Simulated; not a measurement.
# Mo, a composed functional: a self-consistent calculation at fixed positions

Program: an electronic-structure code (development build), plane waves with its own PAW datasets. The cell is a known structure type with other elements put in, then strained and with its atoms displaced. It was generated, and needn't be a real material.

## Input

Lengths are in Å, energies in eV and positions fractional. Keys for the starting density, mixing and convergence are left out.

```yaml
crystal:
  lattice:
    - [-0.008763, 2.045581, 2.060726]
    - [2.015441, 0.002815, 2.049147]
    - [2.0044, 2.022962, 0.013856]
  atoms:
    - { symbol: Mo, position: [0.956517, 0.106557, 0.026773] }
kpoints:
  mp_grid: { grid: [7, 8, 8], shift: [0.5, 0.5, 0.5] }
magnetization:
  spin_polarized: false
scf:
  occupations: { method: fermi_dirac }
  lower_state_search: "off"
hamiltonian:
  pseudopotentials: { kind: paw }
  xc: { exchange: r2scan, correlation: pbesol }
basis:
  ecutwfc: 500
```

## Result

- Free energy: -4974.2239 eV per cell, -4974.2239 eV per atom (its zero depends on the PAW datasets)
- Energy extrapolated to zero smearing: -4974.2022 eV per cell
- Valence electrons: 14
- k-points at the start of the run: 224
- Spin: not polarised

Electrons near each atom are the smooth valence density's integral over a sphere (radii in Å: Mo 1.40). The spheres may overlap, only waves up to 11 Å⁻¹ are summed, and the values aren't ionic charges.

| Atom | Electrons |
|---|---|
| Mo 1 | 12.70 |

Long-wave Fourier components of the smooth valence density, as its integral over the cell times exp(-iG·r), in electrons:

| h k l | d, Å | Re | Im |
|---|---|---|---|
| 1 0 0 | 2.362 | 5.47 | 1.53 |
| 1 1 1 | 2.349 | 4.76 | -3.01 |
| 0 1 0 | 2.345 | 4.40 | -3.48 |
| 0 0 1 | 2.328 | 5.47 | -0.93 |
| 1 1 0 | 2.048 | 4.14 | -1.73 |
| 1 0 1 | 2.033 | 4.39 | 0.46 |
| 0 1 1 | 2.014 | 2.90 | -3.22 |
| 2 1 1 | 1.452 | 1.95 | -0.58 |
| 1 -1 0 | 1.438 | 1.17 | 1.61 |
| 1 2 1 | 1.437 | 0.65 | -1.87 |
| 1 0 -1 | 1.435 | 1.78 | 0.84 |
| 0 1 -1 | 1.434 | 1.72 | -0.94 |
| 1 1 2 | 1.424 | 1.43 | -1.29 |
| 2 1 0 | 1.237 | 1.00 | -0.12 |

This state isn't known to be the ground state.
